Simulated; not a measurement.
# O6HfNa2H6, PBE: a self-consistent calculation at fixed positions

Program: an electronic-structure code (development build), plane waves with its own PAW datasets. The cell matches entry 1522053 of the Crystallography Open Database, at 1.000 times its volume per atom.

## Input

Lengths are in Å, energies in eV and positions fractional. Keys for the starting density, mixing and convergence are left out.

```yaml
crystal:
  lattice:
    - [3.000696, 1.732453, 4.735309]
    - [-3.000696, 1.732453, 4.735309]
    - [0.0, -3.464906, 4.735309]
  atoms:
    - { symbol: O, position: [0.587, 0.866, 0.29] }
    - { symbol: O, position: [0.29, 0.587, 0.866] }
    - { symbol: O, position: [0.866, 0.29, 0.587] }
    - { symbol: O, position: [0.413, 0.134, 0.71] }
    - { symbol: O, position: [0.71, 0.413, 0.134] }
    - { symbol: O, position: [0.134, 0.71, 0.413] }
    - { symbol: Hf, position: [0.5, 0.5, 0.5] }
    - { symbol: Na, position: [0.8323, 0.8324, 0.8323] }
    - { symbol: Na, position: [0.1677, 0.1676, 0.1677] }
    - { symbol: H, position: [0.64, 0.94, 0.37] }
    - { symbol: H, position: [0.37, 0.64, 0.94] }
    - { symbol: H, position: [0.94, 0.37, 0.64] }
    - { symbol: H, position: [0.36, 0.06, 0.63] }
    - { symbol: H, position: [0.63, 0.36, 0.06] }
    - { symbol: H, position: [0.06, 0.63, 0.36] }
kpoints:
  mp_grid: { grid: [4, 4, 4], shift: [0.0, 0.0, 0.0] }
magnetization:
  spin_polarized: false
scf:
  occupations: { method: fermi_dirac }
  lower_state_search: "off"
hamiltonian:
  pseudopotentials: { kind: paw }
  xc: pbe
basis:
  ecutwfc: 420
```

## Result

- Free energy: -22203.6711 eV per cell, -1480.2447 eV per atom (its zero depends on the PAW datasets)
- Energy extrapolated to zero smearing: -22203.6711 eV per cell
- Valence electrons: 86
- k-points at the start of the run: 36
- Spin: not polarised

Electrons near each atom are the smooth valence density's integral over a sphere (radii in Å: O 0.95, Hf 1.40, Na 1.40, H 0.66). The spheres may overlap, only waves up to 11 Å⁻¹ are summed, and the values aren't ionic charges.

| Atom | Electrons |
|---|---|
| O 1 | 5.87 |
| O 2 | 5.87 |
| O 3 | 5.87 |
| O 4 | 5.87 |
| O 5 | 5.87 |
| O 6 | 5.87 |
| Hf 7 | 24.39 |
| Na 8 | 8.36 |
| Na 9 | 8.36 |
| H 10 | 1.01 |
| H 11 | 1.01 |
| H 12 | 1.01 |
| H 13 | 1.01 |
| H 14 | 1.01 |
| H 15 | 1.01 |

Long-wave Fourier components of the smooth valence density, as its integral over the cell times exp(-iG·r), in electrons:

| h k l | d, Å | Re | Im |
|---|---|---|---|
| 0 0 1 | 4.881 | -19.3 | 0.00 |
| 1 0 0 | 4.881 | -19.3 | 0.00 |
| 0 1 0 | 4.881 | -19.3 | 0.00 |
| 1 1 1 | 4.735 | -34.3 | 0.00 |
| 1 1 0 | 4.194 | 15.9 | 0.00 |
| 1 0 1 | 4.194 | 15.9 | 0.00 |
| 0 1 1 | 4.194 | 15.9 | 0.00 |
| 0 1 -1 | 3.001 | 17.0 | 0.00 |
| 1 0 -1 | 3.001 | 17.0 | 0.00 |
| 1 -1 0 | 3.001 | 17.0 | 0.00 |
| 1 1 2 | 2.932 | 7.71 | 0.00 |
| 2 1 1 | 2.932 | 7.71 | 0.00 |
| 1 2 1 | 2.932 | 7.70 | 0.00 |
| 1 1 -1 | 2.556 | -3.85 | 0.00 |

This state isn't known to be the ground state.
